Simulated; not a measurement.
# P12Ge3, a composed functional: a self-consistent calculation at fixed positions

Program: an electronic-structure code (development build), plane waves with its own PAW datasets. The cell is a known structure type with other elements put in, then strained and with its atoms displaced. It was generated, and needn't be a real material.

## Input

Lengths are in Å, energies in eV and positions fractional. Keys for the starting density, mixing and convergence are left out.

```yaml
crystal:
  lattice:
    - [7.951886, -0.080553, -0.172482]
    - [-2.789226, 6.905014, 0.084485]
    - [-0.126473, -0.941213, 4.792042]
  atoms:
    - { symbol: P, position: [0.1419, 0.300013, 0.77491] }
    - { symbol: P, position: [0.881899, 0.716095, 0.206184] }
    - { symbol: P, position: [0.74616, 0.838959, 0.614754] }
    - { symbol: P, position: [0.22574, 0.163686, 0.389196] }
    - { symbol: Ge, position: [0.306998, 0.612365, 0.076003] }
    - { symbol: Ge, position: [0.653059, 0.350496, 0.926246] }
    - { symbol: P, position: [0.574057, 0.583552, 0.741752] }
    - { symbol: P, position: [0.465859, 0.440133, 0.235537] }
    - { symbol: Ge, position: [0.98927, 0.998302, 0.001299] }
    - { symbol: P, position: [0.554527, 0.887867, 0.336644] }
    - { symbol: P, position: [0.446347, 0.094443, 0.612105] }
    - { symbol: P, position: [0.10919, 0.642677, 0.433782] }
    - { symbol: P, position: [0.898815, 0.360789, 0.643612] }
    - { symbol: P, position: [0.21906, 0.82237, 0.832843] }
    - { symbol: P, position: [0.806905, 0.167218, 0.153975] }
kpoints:
  mp_grid: { grid: [3, 3, 4], shift: [0.5, 0.0, 0.5] }
magnetization:
  spin_polarized: false
scf:
  occupations: { method: cold, width: 0.2616 }
  lower_state_search: "off"
hamiltonian:
  pseudopotentials: { kind: paw }
  xc: { exchange: { slater: 0.28, b88: 0.72 }, correlation: lda }
basis:
  ecutwfc: 420
```

## Result

- Free energy: -22037.6312 eV per cell, -1469.1754 eV per atom (its zero depends on the PAW datasets)
- Energy extrapolated to zero smearing: -22037.6189 eV per cell
- Valence electrons: 102
- k-points at the start of the run: 18
- Spin: not polarised

Electrons near each atom are the smooth valence density's integral over a sphere (radii in Å: P 1.39, Ge 1.40). The spheres may overlap, only waves up to 11 Å⁻¹ are summed, and the values aren't ionic charges.

| Atom | Electrons |
|---|---|
| P 1 | 4.77 |
| P 2 | 4.51 |
| P 3 | 4.93 |
| P 4 | 4.68 |
| Ge 5 | 13.35 |
| Ge 6 | 13.37 |
| P 7 | 4.80 |
| P 8 | 4.63 |
| Ge 9 | 13.28 |
| P 10 | 4.73 |
| P 11 | 4.69 |
| P 12 | 4.73 |
| P 13 | 4.55 |
| P 14 | 4.65 |
| P 15 | 4.49 |

Long-wave Fourier components of the smooth valence density, as its integral over the cell times exp(-iG·r), in electrons:

| h k l | d, Å | Re | Im |
|---|---|---|---|
| 1 0 0 | 7.295 | 0.40 | -0.34 |
| 0 1 0 | 6.751 | -4.57 | -0.70 |
| 1 -1 0 | 6.372 | 5.48 | 1.83 |
| 0 0 1 | 4.791 | 23.6 | 0.67 |
| 0 1 -1 | 4.313 | -12.0 | -1.53 |
| 1 0 -1 | 4.237 | 9.71 | 1.10 |
| 1 1 0 | 4.195 | 26.7 | 4.95 |
| 1 -1 1 | 3.981 | 14.0 | -0.48 |
| 2 -1 0 | 3.925 | 22.2 | 5.26 |
| 1 0 1 | 3.807 | -3.23 | 0.19 |
| 1 -1 -1 | 3.694 | -3.00 | 1.86 |
| 1 -2 0 | 3.668 | 23.2 | -0.77 |
| 2 0 0 | 3.647 | -1.66 | -2.78 |
| 0 1 1 | 3.598 | 4.25 | -1.91 |

This state isn't known to be the ground state.
